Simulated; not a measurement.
# Os2Pb2B2Tm, r2SCAN: a self-consistent calculation at fixed positions

Program: an electronic-structure code (development build), plane waves with its own PAW datasets. The cell is a stack of two films. It was generated, and needn't be a real material.

## Input

Lengths are in Å, energies in eV and positions fractional. Keys for the starting density, mixing and convergence are left out.

```yaml
crystal:
  lattice:
    - [3.538128, -0.012843, 0.001278]
    - [1.780185, -3.061382, -0.008897]
    - [0.004055, 0.034943, 11.200921]
  atoms:
    - { symbol: Os, position: [0.121753, 0.955116, 0.253921] }
    - { symbol: Os, position: [0.458596, 0.296734, 0.611364] }
    - { symbol: Pb, position: [0.456442, 0.28062, 0.093934] }
    - { symbol: Pb, position: [0.792853, 0.604095, 0.436279] }
    - { symbol: B, position: [0.794425, 0.241313, 0.931566] }
    - { symbol: B, position: [0.140972, 0.585164, 0.930229] }
    - { symbol: Tm, position: [0.437576, 0.915753, 0.79971] }
kpoints:
  mp_grid: { grid: [6, 6, 2], shift: [0.5, 0.5, 0.5] }
magnetization:
  spin_polarized: false
scf:
  occupations: { method: fermi_dirac }
  lower_state_search: standard
hamiltonian:
  pseudopotentials: { kind: paw }
  xc: r2scan
basis:
  ecutwfc: 500
```

## Result

- Free energy: -59864.8067 eV per cell, -8552.1152 eV per atom (its zero depends on the PAW datasets)
- Energy extrapolated to zero smearing: -59864.6180 eV per cell
- Valence electrons: 89
- k-points at the start of the run: 36
- Spin: not polarised

Electrons near each atom are the smooth valence density's integral over a sphere (radii in Å: Os 1.40, Pb 1.40, B 1.15, Tm 1.40). The spheres may overlap, only waves up to 11 Å⁻¹ are summed, and the values aren't ionic charges.

| Atom | Electrons |
|---|---|
| Os 1 | 14.73 |
| Os 2 | 14.69 |
| Pb 3 | 12.51 |
| Pb 4 | 12.17 |
| B 5 | 2.92 |
| B 6 | 2.94 |
| Tm 7 | 21.29 |

Long-wave Fourier components of the smooth valence density, as its integral over the cell times exp(-iG·r), in electrons:

| h k l | d, Å | Re | Im |
|---|---|---|---|
| 0 0 1 | 11.201 | -1.33 | 5.54 |
| 0 0 2 | 5.600 | -12.3 | 0.48 |
| 0 0 3 | 3.734 | -12.1 | -3.80 |
| 1 1 0 | 3.071 | -6.58 | -3.61 |
| 0 1 0 | 3.055 | 11.3 | -1.83 |
| 1 0 0 | 3.052 | -21.0 | -9.43 |
| 1 1 -1 | 2.964 | -1.12 | 14.2 |
| 1 1 1 | 2.960 | 6.41 | -13.1 |
| 0 1 -1 | 2.952 | 10.6 | -6.91 |
| 1 0 1 | 2.948 | -1.96 | -30.0 |
| 0 1 1 | 2.942 | 7.62 | 3.32 |
| 1 0 -1 | 2.942 | -7.01 | 14.2 |
| 0 0 4 | 2.800 | -0.52 | -13.5 |
| 1 1 -2 | 2.696 | -26.4 | 22.6 |

This state isn't known to be the ground state.
